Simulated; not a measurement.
# Cu5Gd, PBE: a self-consistent calculation at fixed positions

Program: an electronic-structure code (development build), plane waves with its own PAW datasets. The cell matches entry 1524015 of the Crystallography Open Database, at 0.996 times its volume per atom.

## Input

Lengths are in Å, energies in eV and positions fractional. Keys for the starting density, mixing and convergence are left out.

```yaml
crystal:
  lattice:
    - [5.00370762, 0.0, 0.0]
    - [-2.50185381, 4.33334064, 0.0]
    - [0.0, 0.0, 4.11482543]
  atoms:
    - { symbol: Cu, position: [0.5, 0.0, 0.5] }
    - { symbol: Cu, position: [0.5, 0.5, 0.5] }
    - { symbol: Cu, position: [0.0, 0.5, 0.5] }
    - { symbol: Cu, position: [0.3333, 0.6667, 0.0] }
    - { symbol: Cu, position: [0.6666, 0.3333, 0.0] }
    - { symbol: Gd, position: [0.0, 0.0, 0.0] }
kpoints:
  mp_grid: { grid: [4, 4, 5], shift: [0.0, 0.0, 0.0] }
magnetization:
  spin_polarized: true
scf:
  occupations: { method: gaussian, width: 0.2234 }
hamiltonian:
  pseudopotentials: { kind: paw }
  xc: pbe
basis:
  ecutwfc: 420
```

## Result

- Free energy: -42459.1578 eV per cell, -7076.5263 eV per atom (its zero depends on the PAW datasets)
- Energy extrapolated to zero smearing: -42459.0993 eV per cell
- Valence electrons: 113
- k-points at the start of the run: 21
- Spin: collinear
- Total spin moment of the cell: about 7.5 μB

Electrons near each atom are the smooth valence density's integral over a sphere (radii in Å: Cu 1.40, Gd 1.40). The spheres may overlap, only waves up to 11 Å⁻¹ are summed, and the values aren't ionic charges. The spin moments are the program's own, from other spheres that don't overlap.

| Atom | Electrons | Spin moment, μB |
|---|---|---|
| Cu 1 | 18.83 | 0.04 |
| Cu 2 | 18.83 | 0.04 |
| Cu 3 | 18.83 | 0.04 |
| Cu 4 | 18.79 | 0.03 |
| Cu 5 | 18.79 | 0.03 |
| Gd 6 | 15.76 | 7.00 |

Long-wave Fourier components of the smooth valence density, as its integral over the cell times exp(-iG·r), in electrons:

| h k l | d, Å | Re | Im |
|---|---|---|---|
| 0 1 0 | 4.333 | -19.8 | 0.00 |
| 1 0 0 | 4.333 | -19.8 | -0.01 |
| 1 -1 0 | 4.333 | -19.8 | -0.01 |
| 0 0 1 | 4.115 | -3.30 | 0.00 |
| 0 1 1 | 2.984 | 10.4 | 0.00 |
| 0 1 -1 | 2.984 | 10.4 | 0.00 |
| 1 0 1 | 2.984 | 10.3 | 0.00 |
| 1 0 -1 | 2.984 | 10.3 | 0.00 |
| 1 -1 1 | 2.984 | 10.3 | 0.00 |
| 1 -1 -1 | 2.984 | 10.3 | 0.00 |
| 1 1 0 | 2.502 | 21.9 | 0.01 |
| 1 -2 0 | 2.502 | 21.9 | 0.01 |
| 2 -1 0 | 2.502 | 21.9 | 0.02 |
| 0 2 0 | 2.167 | 31.4 | 0.00 |

This state isn't known to be the ground state.
